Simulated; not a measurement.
# TeO2La2, a composed functional: a self-consistent calculation at fixed positions

Program: an electronic-structure code (development build), plane waves with its own PAW datasets. The cell is disordered. It was generated, and needn't be a real material.

## Input

Lengths are in Å, energies in eV and positions fractional. Keys for the starting density, mixing and convergence are left out.

```yaml
crystal:
  lattice:
    - [4.464201, 0.040493, 0.992197]
    - [1.98325, 5.400743, 1.149171]
    - [-0.144453, 0.050266, 4.985807]
  atoms:
    - { symbol: Te, position: [0.623311, 0.598858, 0.417625] }
    - { symbol: O, position: [0.102691, 0.705555, 0.303985] }
    - { symbol: O, position: [0.473129, 0.514428, 0.881895] }
    - { symbol: La, position: [0.887336, 0.866995, 0.804051] }
    - { symbol: La, position: [0.322163, 0.202542, 0.324149] }
kpoints:
  mp_grid: { grid: [4, 4, 4], shift: [0.5, 0.0, 0.0] }
magnetization:
  spin_polarized: false
scf:
  occupations: { method: gaussian, width: 0.0362 }
  lower_state_search: "off"
hamiltonian:
  pseudopotentials: { kind: paw }
  xc: { exchange: r2scan, correlation: pbe }
basis:
  ecutwfc: 500
```

## Result

- Free energy: -20659.5468 eV per cell, -4131.9094 eV per atom (its zero depends on the PAW datasets)
- Energy extrapolated to zero smearing: -20659.5445 eV per cell
- Valence electrons: 50
- k-points at the start of the run: 32
- Spin: not polarised

Electrons near each atom are the smooth valence density's integral over a sphere (radii in Å: Te 1.40, O 0.95, La 1.40). The spheres may overlap, only waves up to 11 Å⁻¹ are summed, and the values aren't ionic charges.

| Atom | Electrons |
|---|---|
| Te 1 | 14.09 |
| O 2 | 5.57 |
| O 3 | 5.52 |
| La 4 | 8.12 |
| La 5 | 8.20 |

Long-wave Fourier components of the smooth valence density, as the integral over the cell of the density times exp(-iG·r), in electrons:

| h k l | d, Å | Re | Im |
|---|---|---|---|
| 0 1 0 | 5.375 | -10.6 | 11.9 |
| 0 0 1 | 4.853 | -9.53 | -7.32 |
| 1 0 0 | 4.195 | -7.57 | 2.59 |
| 1 1 0 | 4.090 | 3.23 | 0.51 |
| 0 1 1 | 3.873 | 3.97 | 1.40 |
| 1 1 1 | 3.548 | -1.35 | 14.6 |
| 1 0 1 | 3.393 | -1.62 | -0.98 |
| 0 1 -1 | 3.381 | 4.81 | -7.14 |
| 1 0 -1 | 2.993 | 7.29 | -4.29 |
| 1 -1 0 | 2.850 | 15.7 | -5.95 |
| 1 1 -1 | 2.828 | 6.64 | 3.52 |
| 1 2 0 | 2.753 | -7.77 | 13.7 |
| 0 2 0 | 2.688 | 0.13 | -9.12 |
| 1 2 1 | 2.661 | -0.66 | -9.73 |

This state isn't known to be the ground state.
